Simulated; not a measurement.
# Ta2O5, a composed functional: a self-consistent calculation at fixed positions

Program: an electronic-structure code (development build), plane waves with its own PAW datasets. The cell is strained, with displaced atoms. It was generated, and needn't be a real material.

## Input

Lengths are in Å, energies in eV and positions fractional. Keys for the starting density, mixing and convergence are left out.

```yaml
crystal:
  lattice:
    - [2.63696972, 2.39715931, 0.01808711]
    - [2.62193731, -2.38044391, 0.01326392]
    - [1.80665035, 0.00014107, -5.66594198]
  atoms:
    - { symbol: Ta, position: [0.24423948, 0.19474458, 0.73610929] }
    - { symbol: Ta, position: [0.7875616, 0.78876235, 0.26907064] }
    - { symbol: O, position: [0.36963575, 0.03328629, 0.06164954] }
    - { symbol: O, position: [0.99038291, 0.62032148, 0.93418417] }
    - { symbol: O, position: [0.75639544, 0.40534105, 0.68936455] }
    - { symbol: O, position: [0.59915889, 0.23136751, 0.33795343] }
    - { symbol: O, position: [0.20552335, 0.79502916, 0.50338251] }
kpoints:
  mp_grid: { grid: [4, 4, 2], shift: [0, 0, 0] }
magnetization:
  spin_polarized: false
scf:
  occupations: { method: fermi_dirac, width: 0.0864 }
hamiltonian:
  pseudopotentials: { kind: paw }
  xc:
    exchange: pbe
    correlation: pbe
    exx: { coeff: 0.385, omega: 0.166 }
basis:
  ecutwfc: 420
```

## Result

The hybrid ran on the mesh above. Its free energy and density were then corrected to a 5×5×3 mesh, by adding the change that a PBE run showed between the two meshes.

- Free energy: -22703.7172 eV per cell, -3243.3882 eV per atom (its zero depends on the PAW datasets)
- Valence electrons: 56
- k-points at the start of the run: 20
- Spin: not polarised

Electrons near each atom are the smooth valence density's integral over a sphere (radii in Å: Ta 1.40, O 0.95). The spheres may overlap, only waves up to 11 Å⁻¹ are summed, and the values aren't ionic charges.

| Atom | Electrons |
|---|---|
| Ta 1 | 11.44 |
| Ta 2 | 11.55 |
| O 3 | 5.80 |
| O 4 | 5.77 |
| O 5 | 5.92 |
| O 6 | 6.01 |
| O 7 | 5.81 |

Long-wave Fourier components of the smooth valence density, as its integral over the cell times exp(-iG·r), in electrons:

| h k l | d, Å | Re | Im |
|---|---|---|---|
| 0 0 1 | 5.677 | -2.28 | 0.76 |
| 1 0 0 | 3.472 | 1.06 | -0.44 |
| 0 1 0 | 3.449 | 3.30 | -0.34 |
| 1 0 1 | 3.276 | 11.9 | 3.47 |
| 0 1 1 | 3.261 | 10.3 | -5.83 |
| 0 0 2 | 2.838 | -6.17 | 1.23 |
| 1 0 -1 | 2.724 | -6.49 | -6.55 |
| 0 1 -1 | 2.710 | -7.22 | 6.72 |
| 1 1 1 | 2.600 | -2.32 | -0.24 |
| 1 1 0 | 2.510 | -7.33 | 0.81 |
| 1 0 2 | 2.458 | -1.95 | -7.48 |
| 0 1 2 | 2.454 | -1.26 | 6.27 |
| 1 -1 0 | 2.389 | -3.40 | -15.3 |
| 1 1 2 | 2.241 | -3.67 | 0.43 |

This state isn't known to be the ground state.
